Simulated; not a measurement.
# SbMn2F6Dy, a composed functional: a self-consistent calculation at fixed positions

Program: an electronic-structure code (development build), plane waves with its own PAW datasets. The cell is a known structure type with other elements put in, at an estimated volume. It was generated, and needn't be a real material.

## Input

Lengths are in Å, energies in eV and positions fractional. Keys for the starting density, mixing and convergence are left out.

```yaml
crystal:
  lattice:
    - [0.0, 3.913917, 3.913917]
    - [3.913917, 0.0, 3.913917]
    - [3.913917, 3.913917, 0.0]
  atoms:
    - { symbol: Sb, position: [0.0, 0.0, 0.0] }
    - { symbol: Mn, position: [0.25, 0.25, 0.25] }
    - { symbol: Mn, position: [0.75, 0.75, 0.75] }
    - { symbol: F, position: [0.765, 0.235, 0.235] }
    - { symbol: F, position: [0.235, 0.765, 0.235] }
    - { symbol: F, position: [0.235, 0.765, 0.765] }
    - { symbol: F, position: [0.765, 0.235, 0.765] }
    - { symbol: F, position: [0.235, 0.235, 0.765] }
    - { symbol: F, position: [0.765, 0.765, 0.235] }
    - { symbol: Dy, position: [0.5, 0.5, 0.5] }
kpoints:
  mp_grid: { grid: [4, 4, 4], shift: [0.0, 0.0, 0.0] }
magnetization:
  spin_polarized: false
scf:
  occupations: { method: fermi_dirac, width: 0.0762 }
  lower_state_search: standard
hamiltonian:
  pseudopotentials: { kind: paw }
  xc: { exchange: r2scan, correlation: pbe }
basis:
  ecutwfc: 500
```

## Result

- Free energy: -29760.2316 eV per cell, -2976.0232 eV per atom (its zero depends on the PAW datasets)
- Energy extrapolated to zero smearing: -29760.0962 eV per cell
- Valence electrons: 107
- k-points at the start of the run: 36 (the crystal's symmetry wasn't imposed)
- Spin: not polarised

Electrons near each atom are the smooth valence density's integral over a sphere (radii in Å: Sb 1.40, Mn 1.40, F 0.96, Dy 1.40). The spheres may overlap, only waves up to 11 Å⁻¹ are summed, and the values aren't ionic charges.

| Atom | Electrons |
|---|---|
| Sb 1 | 15.15 |
| Mn 2 | 14.07 |
| Mn 3 | 14.10 |
| F 4 | 6.93 |
| F 5 | 6.93 |
| F 6 | 6.92 |
| F 7 | 6.92 |
| F 8 | 6.93 |
| F 9 | 6.92 |
| Dy 10 | 18.57 |

Long-wave Fourier components of the smooth valence density, as its integral over the cell times exp(-iG·r), in electrons:

| h k l | d, Å | Re | Im |
|---|---|---|---|
| 0 1 0 | 4.519 | -1.11 | 0.02 |
| 1 0 0 | 4.519 | -1.09 | 0.00 |
| 0 0 1 | 4.519 | -1.09 | 0.00 |
| 1 1 1 | 4.519 | -1.07 | -0.02 |
| 1 1 0 | 3.914 | 13.6 | -0.02 |
| 0 1 1 | 3.914 | 13.6 | -0.02 |
| 1 0 1 | 3.914 | 13.6 | 0.00 |
| 0 1 -1 | 2.768 | 30.2 | 0.01 |
| 1 0 -1 | 2.768 | 30.2 | 0.00 |
| 1 2 1 | 2.768 | 30.2 | 0.02 |
| 1 -1 0 | 2.768 | 30.2 | -0.01 |
| 2 1 1 | 2.768 | 30.1 | 0.01 |
| 1 1 2 | 2.768 | 30.1 | 0.01 |
| 0 2 1 | 2.360 | -4.19 | -0.02 |

This state isn't known to be the ground state.
